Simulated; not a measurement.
# Al2Ti2Cu4, a composed functional: a self-consistent calculation at fixed positions

Program: an electronic-structure code (development build), plane waves with its own PAW datasets. The cell is strained, with displaced atoms. It was generated, and needn't be a real material.

## Input

Lengths are in Å, energies in eV and positions fractional. Keys for the starting density, mixing and convergence are left out.

```yaml
crystal:
  lattice:
    - [-6.054309, 3.025981, 3.025216]
    - [3.02942, -0.003113, 3.032861]
    - [3.026122, 3.023729, 0.000185]
  atoms:
    - { symbol: Al, position: [0.012594, 0.012262, 0.97275] }
    - { symbol: Al, position: [0.499959, 0.511903, 0.496762] }
    - { symbol: Ti, position: [0.25829, 0.749584, 0.764094] }
    - { symbol: Ti, position: [0.752749, 0.210047, 0.272299] }
    - { symbol: Cu, position: [0.12741, 0.392059, 0.356565] }
    - { symbol: Cu, position: [0.634098, 0.884617, 0.884591] }
    - { symbol: Cu, position: [0.373453, 0.128051, 0.144366] }
    - { symbol: Cu, position: [0.860752, 0.627143, 0.608495] }
kpoints:
  mp_grid: { grid: [3, 5, 5], shift: [0.5, 0.5, 0.5] }
magnetization:
  spin_polarized: false
scf:
  occupations: { method: gaussian, width: 0.0467 }
  lower_state_search: "off"
hamiltonian:
  pseudopotentials: { kind: paw }
  xc:
    exchange: { pbe: { weight: 1.0, kappa: 0.645, mu: 0.1877 } }
    correlation: pbe
basis:
  ecutwfc: 420
```

## Result

- Free energy: -32482.9196 eV per cell, -4060.3649 eV per atom (its zero depends on the PAW datasets)
- Energy extrapolated to zero smearing: -32482.9171 eV per cell
- Valence electrons: 106
- k-points at the start of the run: 38
- Spin: not polarised

Electrons near each atom are the smooth valence density's integral over a sphere (radii in Å: Al 1.40, Ti 1.40, Cu 1.40). The spheres may overlap, only waves up to 11 Å⁻¹ are summed, and the values aren't ionic charges.

| Atom | Electrons |
|---|---|
| Al 1 | 2.31 |
| Al 2 | 2.37 |
| Ti 3 | 11.00 |
| Ti 4 | 11.02 |
| Cu 5 | 18.79 |
| Cu 6 | 18.77 |
| Cu 7 | 18.80 |
| Cu 8 | 18.76 |

Long-wave Fourier components of the smooth valence density, as the integral over the cell of the density times exp(-iG·r), in electrons:

| h k l | d, Å | Re | Im |
|---|---|---|---|
| 1 0 0 | 6.989 | -0.89 | 1.31 |
| 0 1 0 | 3.657 | 1.54 | 0.77 |
| 1 -1 -1 | 3.651 | -0.83 | 2.59 |
| 0 0 1 | 3.649 | -0.97 | -4.19 |
| 1 -1 0 | 3.500 | -13.6 | 2.74 |
| 0 1 1 | 3.495 | -13.5 | -0.06 |
| 1 0 -1 | 3.495 | -10.7 | -1.57 |
| 2 0 0 | 3.494 | -19.8 | 0.85 |
| 1 1 0 | 3.031 | -42.7 | 3.76 |
| 2 -1 -1 | 3.027 | -42.6 | -4.51 |
| 1 0 1 | 3.025 | -42.4 | -3.08 |
| 2 -1 0 | 2.780 | -1.18 | 3.16 |
| 2 0 -1 | 2.778 | 1.05 | -1.81 |
| 1 1 1 | 2.777 | 3.05 | 5.01 |

This state isn't known to be the ground state.
